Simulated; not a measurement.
# YbBiAu, HSE06: a self-consistent calculation at fixed positions

Program: an electronic-structure code (development build), plane waves with its own PAW datasets. The cell matches entry 1510603 of the Crystallography Open Database, at 1.014 times its volume per atom.

## Input

Lengths are in Å, energies in eV and positions fractional. Keys for the starting density, mixing and convergence are left out.

```yaml
crystal:
  lattice:
    - [0.0, 3.438977, 3.438977]
    - [3.438977, 0.0, 3.438977]
    - [3.438977, 3.438977, 0.0]
  atoms:
    - { symbol: Yb, position: [0.25, 0.25, 0.25] }
    - { symbol: Bi, position: [0.5, 0.5, 0.5] }
    - { symbol: Au, position: [0.0, 0.0, 0.0] }
kpoints:
  mp_grid: { grid: [3, 3, 3], shift: [0, 0, 0] }
magnetization:
  spin_polarized: false
scf:
  occupations: { method: fermi_dirac, width: 0.0292 }
hamiltonian:
  pseudopotentials: { kind: paw }
  xc: hse06
basis:
  ecutwfc: 420
```

## Result

The hybrid ran on the mesh above. Its free energy and density were then corrected to a 5×5×5 mesh, by adding the change that a PBE run showed between the two meshes.

- Free energy: -39346.7263 eV per cell, -13115.5754 eV per atom (its zero depends on the PAW datasets)
- Valence electrons: 58
- k-points at the start of the run: 4
- Spin: not polarised

Electrons near each atom are the smooth valence density's integral over a sphere (radii in Å: Yb 1.40, Bi 1.40, Au 1.40). The spheres may overlap, only waves up to 11 Å⁻¹ are summed, and the values aren't ionic charges.

| Atom | Electrons |
|---|---|
| Yb 1 | 22.26 |
| Bi 2 | 12.97 |
| Au 3 | 17.81 |

Long-wave Fourier components of the smooth valence density, as the integral over the cell of the density times exp(-iG·r), in electrons:

| h k l | d, Å | Re | Im |
|---|---|---|---|
| 0 1 0 | 3.971 | 4.14 | -18.9 |
| 1 0 0 | 3.971 | 4.14 | -18.9 |
| 1 1 1 | 3.971 | 4.14 | 18.9 |
| 0 0 1 | 3.971 | 4.14 | -18.9 |
| 0 1 1 | 3.439 | 4.33 | 0.00 |
| 1 0 1 | 3.439 | 4.33 | 0.00 |
| 1 1 0 | 3.439 | 4.33 | 0.00 |
| 1 1 2 | 2.432 | 29.8 | 0.00 |
| 1 2 1 | 2.432 | 29.8 | 0.00 |
| 1 -1 0 | 2.432 | 29.8 | 0.00 |
| 2 1 1 | 2.432 | 29.8 | 0.00 |
| 0 1 -1 | 2.432 | 29.8 | 0.00 |
| 1 0 -1 | 2.432 | 29.8 | 0.00 |
| 0 1 2 | 2.074 | 2.88 | 12.4 |

This state isn't known to be the ground state.
